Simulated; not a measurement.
# SrCoO3Si2Se2Zr2, r2SCAN: a self-consistent calculation at fixed positions

Program: an electronic-structure code (development build), plane waves with its own PAW datasets. The cell is a stack of two films. It was generated, and needn't be a real material.

## Input

Lengths are in Å, energies in eV and positions fractional. Keys for the starting density, mixing and convergence are left out.

```yaml
crystal:
  lattice:
    - [3.872545, 0.110571, 0.049172]
    - [0.110571, 3.62742, -0.039538]
    - [0.1603, -0.128895, 12.860268]
  atoms:
    - { symbol: Sr, position: [0.977607, 0.736881, 0.239793] }
    - { symbol: Co, position: [0.401803, 0.315431, 0.091514] }
    - { symbol: O, position: [0.947191, 0.230617, 0.087539] }
    - { symbol: O, position: [0.409362, 0.738277, 0.084444] }
    - { symbol: O, position: [0.445593, 0.234987, 0.242175] }
    - { symbol: Si, position: [0.432635, 0.894345, 0.663612] }
    - { symbol: Si, position: [0.913518, 0.377978, 0.673121] }
    - { symbol: Se, position: [0.907088, 0.879666, 0.420866] }
    - { symbol: Se, position: [0.39369, 0.379602, 0.91829] }
    - { symbol: Zr, position: [0.914667, 0.898072, 0.846414] }
    - { symbol: Zr, position: [0.405792, 0.425338, 0.505329] }
kpoints:
  mp_grid: { grid: [5, 5, 2], shift: [0.5, 0.0, 0.0] }
magnetization:
  spin_polarized: false
scf:
  occupations: { method: fermi_dirac }
  lower_state_search: "off"
hamiltonian:
  pseudopotentials: { kind: paw }
  xc: r2scan
basis:
  ecutwfc: 500
```

## Result

- Free energy: -31019.8492 eV per cell, -2819.9863 eV per atom (its zero depends on the PAW datasets)
- Energy extrapolated to zero smearing: -31019.7463 eV per cell
- Valence electrons: 109
- k-points at the start of the run: 26
- Spin: not polarised

Electrons near each atom are the smooth valence density's integral over a sphere (radii in Å: Sr 1.40, Co 1.39, O 0.95, Si 1.40, Se 1.40, Zr 1.40). The spheres may overlap, only waves up to 11 Å⁻¹ are summed, and the values aren't ionic charges.

| Atom | Electrons |
|---|---|
| Sr 1 | 8.28 |
| Co 2 | 18.58 |
| O 3 | 5.63 |
| O 4 | 5.86 |
| O 5 | 5.61 |
| Si 6 | 3.40 |
| Si 7 | 3.37 |
| Se 8 | 15.35 |
| Se 9 | 15.29 |
| Zr 10 | 9.87 |
| Zr 11 | 9.95 |

Long-wave Fourier components of the smooth valence density, as its integral over the cell times exp(-iG·r), in electrons:

| h k l | d, Å | Re | Im |
|---|---|---|---|
| 0 0 1 | 12.855 | 16.3 | -14.1 |
| 0 0 2 | 6.427 | 16.6 | 2.01 |
| 0 0 3 | 4.285 | -17.1 | -10.2 |
| 1 0 0 | 3.866 | -8.74 | -10.9 |
| 1 0 1 | 3.729 | -18.2 | -14.2 |
| 1 0 -1 | 3.676 | -14.7 | -13.9 |
| 0 1 0 | 3.622 | -5.65 | -10.8 |
| 0 1 -1 | 3.507 | -9.07 | -17.8 |
| 0 1 1 | 3.466 | -11.7 | -20.4 |
| 1 0 2 | 3.352 | -22.2 | 7.12 |
| 1 0 -2 | 3.276 | -1.39 | -22.7 |
| 0 0 4 | 3.214 | -13.6 | 2.24 |
| 0 1 -2 | 3.186 | 5.05 | -18.1 |
| 0 1 2 | 3.126 | -22.9 | 0.70 |

This state isn't known to be the ground state.
